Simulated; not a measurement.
# Re2Ga2Ge2, BLYP with spin-orbit coupling: a self-consistent calculation at fixed positions

Program: an electronic-structure code (development build), plane waves with its own PAW datasets. The cell is a known structure type with other elements put in, at an estimated volume. It was generated, and needn't be a real material.

## Input

Lengths are in Å, energies in eV and positions fractional. Keys for the starting density, mixing and convergence are left out.

```yaml
crystal:
  lattice:
    - [3.198441, 0.0, 0.0]
    - [0.0, 3.198441, 0.0]
    - [0.0, 0.0, 8.064692]
  atoms:
    - { symbol: Re, position: [0.75, 0.75, 0.73063] }
    - { symbol: Re, position: [0.25, 0.25, 0.26937] }
    - { symbol: Ga, position: [0.25, 0.25, 0.9146] }
    - { symbol: Ga, position: [0.75, 0.75, 0.0854] }
    - { symbol: Ge, position: [0.75, 0.75, 0.4152] }
    - { symbol: Ge, position: [0.25, 0.25, 0.5848] }
kpoints:
  mp_grid: { grid: [6, 6, 3], shift: [0.0, 0.0, 0.5] }
magnetization:
  noncollinear: true
  spin_orbit: true
scf:
  occupations: { method: cold, width: 0.0953 }
hamiltonian:
  pseudopotentials: { kind: paw_fr }
  xc: blyp
basis:
  ecutwfc: 420
```

## Result

- Free energy: -38033.6530 eV per cell, -6338.9422 eV per atom (its zero depends on the PAW datasets)
- Energy extrapolated to zero smearing: -38033.6533 eV per cell
- Valence electrons: 84
- k-points at the start of the run: 20
- Spin: spinor wavefunctions, with every site's spin moment under 0.01 μB

Electrons near each atom are the smooth valence density's integral over a sphere (radii in Å: Re 1.40, Ga 1.40, Ge 1.40). The spheres may overlap, only waves up to 11 Å⁻¹ are summed, and the values aren't ionic charges.

| Atom | Electrons |
|---|---|
| Re 1 | 14.00 |
| Re 2 | 14.00 |
| Ga 3 | 12.44 |
| Ga 4 | 12.44 |
| Ge 5 | 13.73 |
| Ge 6 | 13.73 |

Long-wave Fourier components of the smooth valence density, as its integral over the cell times exp(-iG·r), in electrons:

| h k l | d, Å | Re | Im |
|---|---|---|---|
| 0 0 1 | 8.065 | -4.95 | 0.00 |
| 0 0 2 | 4.032 | 0.14 | 0.00 |
| 0 1 1 | 2.973 | 2.73 | 0.00 |
| 0 1 -1 | 2.973 | -2.73 | 0.00 |
| 1 0 1 | 2.973 | 2.73 | 0.00 |
| 1 0 -1 | 2.973 | -2.73 | 0.00 |
| 0 0 3 | 2.688 | 5.10 | 0.00 |
| 0 1 2 | 2.506 | 2.42 | 0.00 |
| 0 1 -2 | 2.506 | -2.42 | 0.00 |
| 1 0 2 | 2.506 | 2.42 | 0.00 |
| 1 0 -2 | 2.506 | -2.42 | 0.00 |
| 1 1 0 | 2.262 | -42.7 | 0.00 |
| 1 -1 0 | 2.262 | 42.7 | 0.00 |
| 1 1 1 | 2.178 | 2.08 | 0.00 |

This state isn't known to be the ground state.
